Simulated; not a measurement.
# N3Bi3Ca9, PBE: a self-consistent calculation at fixed positions

Program: an electronic-structure code (development build), plane waves with its own PAW datasets. The cell is a slab in vacuum. It was generated, and needn't be a real material.

## Input

Lengths are in Å, energies in eV and positions fractional. Keys for the starting density, mixing and convergence are left out.

```yaml
crystal:
  lattice:
    - [4.757559, 0.0, 0.0]
    - [0.144017, -4.801808, 0.0]
    - [0.0, 0.0, 29.25152852]
  atoms:
    - { symbol: "N", position: [0.464743, 0.457949, 0.37385976] }
    - { symbol: "N", position: [0.433653, 0.431026, 0.54177405] }
    - { symbol: "N", position: [0.367752, 0.404757, 0.70567538] }
    - { symbol: Bi, position: [0.990934, 0.97609, 0.29070476] }
    - { symbol: Bi, position: [0.944877, 0.968548, 0.45888363] }
    - { symbol: Bi, position: [0.906743, 0.930028, 0.62166045] }
    - { symbol: Ca, position: [0.961083, 0.49746, 0.37282954] }
    - { symbol: Ca, position: [0.918145, 0.439267, 0.54266742] }
    - { symbol: Ca, position: [0.89443, 0.403783, 0.7094169] }
    - { symbol: Ca, position: [0.471769, 0.461554, 0.29058311] }
    - { symbol: Ca, position: [0.452341, 0.433164, 0.45759489] }
    - { symbol: Ca, position: [0.416673, 0.408163, 0.6243763] }
    - { symbol: Ca, position: [0.466078, 0.979581, 0.37165409] }
    - { symbol: Ca, position: [0.419319, 0.916293, 0.53832905] }
    - { symbol: Ca, position: [0.373206, 0.900798, 0.70720894] }
kpoints:
  mp_grid: { grid: [4, 4, 1], shift: [0.0, 0.5, 0.0] }
magnetization:
  spin_polarized: false
scf:
  occupations: { method: fermi_dirac, width: 0.0308 }
  lower_state_search: "off"
hamiltonian:
  pseudopotentials: { kind: paw }
  xc: pbe
efield:
  axis: 3
  dipole_correction: true
basis:
  ecutwfc: 420
```

## Result

- Free energy: -54705.7140 eV per cell, -3647.0476 eV per atom (its zero depends on the PAW datasets)
- Energy extrapolated to zero smearing: -54705.7066 eV per cell
- Valence electrons: 150
- k-points at the start of the run: 8
- Spin: not polarised

Electrons near each atom are the smooth valence density's integral over a sphere (radii in Å: N 1.02, Bi 1.40, Ca 1.40). The spheres may overlap, only waves up to 11 Å⁻¹ are summed, and the values aren't ionic charges.

| Atom | Electrons |
|---|---|
| N 1 | 4.77 |
| N 2 | 4.78 |
| N 3 | 4.72 |
| Bi 4 | 12.96 |
| Bi 5 | 13.04 |
| Bi 6 | 13.03 |
| Ca 7 | 8.60 |
| Ca 8 | 8.63 |
| Ca 9 | 8.58 |
| Ca 10 | 8.45 |
| Ca 11 | 8.56 |
| Ca 12 | 8.59 |
| Ca 13 | 8.61 |
| Ca 14 | 8.61 |
| Ca 15 | 8.55 |

Long-wave Fourier components of the smooth valence density, as its integral over the cell times exp(-iG·r), in electrons:

| h k l | d, Å | Re | Im |
|---|---|---|---|
| 0 0 1 | 29.252 | -95.9 | -0.73 |
| 0 0 2 | 14.626 | 0.06 | -0.20 |
| 0 0 3 | 9.751 | 32.8 | 1.60 |
| 0 0 4 | 7.313 | 0.56 | -1.90 |
| 0 0 5 | 5.850 | -22.5 | 1.88 |
| 0 0 6 | 4.875 | 0.90 | -2.02 |
| 0 1 0 | 4.802 | -0.57 | -4.01 |
| 1 0 0 | 4.755 | -0.52 | -3.26 |
| 0 1 1 | 4.738 | 2.24 | -2.42 |
| 0 1 -1 | 4.738 | -1.37 | 6.45 |
| 1 0 1 | 4.694 | 3.26 | -2.78 |
| 1 0 -1 | 4.694 | -0.59 | 3.16 |
| 0 1 2 | 4.562 | -0.12 | 1.01 |
| 0 1 -2 | 4.562 | 0.42 | 0.95 |

This state isn't known to be the ground state.
